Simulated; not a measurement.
# Ga2H2I2, a composed functional: a self-consistent calculation at fixed positions

Program: an electronic-structure code (development build), plane waves with its own PAW datasets. The cell is a known structure type with other elements put in, at an estimated volume, with no exact symmetry. It was generated, and needn't be a real material.

## Input

Lengths are in Å, energies in eV and positions fractional. Keys for the starting density, mixing and convergence are left out.

```yaml
crystal:
  lattice:
    - [4.37650117, 0.00099902, -0.00228723]
    - [0.00099902, 4.37870447, 0.02558926]
    - [-0.0037261, 0.04169593, 7.10045383]
  atoms:
    - { symbol: Ga, position: [0.027511, 0.494001, 0.183398] }
    - { symbol: Ga, position: [0.466414, 0.996532, 0.817292] }
    - { symbol: H, position: [0.030529, 0.984523, 0.964937] }
    - { symbol: H, position: [0.507593, 0.467308, 0.018526] }
    - { symbol: I, position: [0.941027, 0.554343, 0.67694] }
    - { symbol: I, position: [0.449636, 0.054428, 0.3394] }
kpoints:
  mp_grid: { grid: [4, 4, 3], shift: [0.0, 0.5, 0.5] }
magnetization:
  spin_polarized: false
scf:
  occupations: { method: fermi_dirac }
  lower_state_search: "off"
hamiltonian:
  pseudopotentials: { kind: paw }
  xc: { exchange: { pbe: 0.13, rpw86: 0.87 }, correlation: lyp }
basis:
  ecutwfc: 420
```

## Result

- Free energy: -22758.4547 eV per cell, -3793.0758 eV per atom (its zero depends on the PAW datasets)
- Energy extrapolated to zero smearing: -22758.3782 eV per cell
- Valence electrons: 62
- k-points at the start of the run: 24
- Spin: not polarised

Electrons near each atom are the smooth valence density's integral over a sphere (radii in Å: Ga 1.40, H 0.66, I 1.40). The spheres may overlap, only waves up to 11 Å⁻¹ are summed, and the values aren't ionic charges.

| Atom | Electrons |
|---|---|
| Ga 1 | 11.57 |
| Ga 2 | 11.56 |
| H 3 | 0.55 |
| H 4 | 0.55 |
| I 5 | 15.06 |
| I 6 | 15.06 |

Long-wave Fourier components of the smooth valence density, as its integral over the cell times exp(-iG·r), in electrons:

| h k l | d, Å | Re | Im |
|---|---|---|---|
| 0 0 1 | 7.100 | -3.29 | 0.83 |
| 0 1 0 | 4.378 | -0.01 | -0.26 |
| 1 0 0 | 4.377 | -0.17 | -3.50 |
| 0 1 1 | 3.747 | -8.51 | -0.87 |
| 1 0 -1 | 3.727 | 7.69 | -3.52 |
| 1 0 1 | 3.724 | -5.53 | 0.27 |
| 0 1 -1 | 3.708 | 6.49 | 1.24 |
| 0 0 2 | 3.550 | -23.5 | 1.44 |
| 1 1 0 | 3.096 | -37.3 | -0.88 |
| 1 -1 0 | 3.095 | -32.6 | -13.4 |
| 1 -1 -1 | 2.846 | -2.31 | 5.69 |
| 1 1 1 | 2.846 | 7.06 | -0.57 |
| 1 1 -1 | 2.830 | 0.23 | -0.07 |
| 1 -1 1 | 2.828 | 5.34 | 5.55 |

This state isn't known to be the ground state.
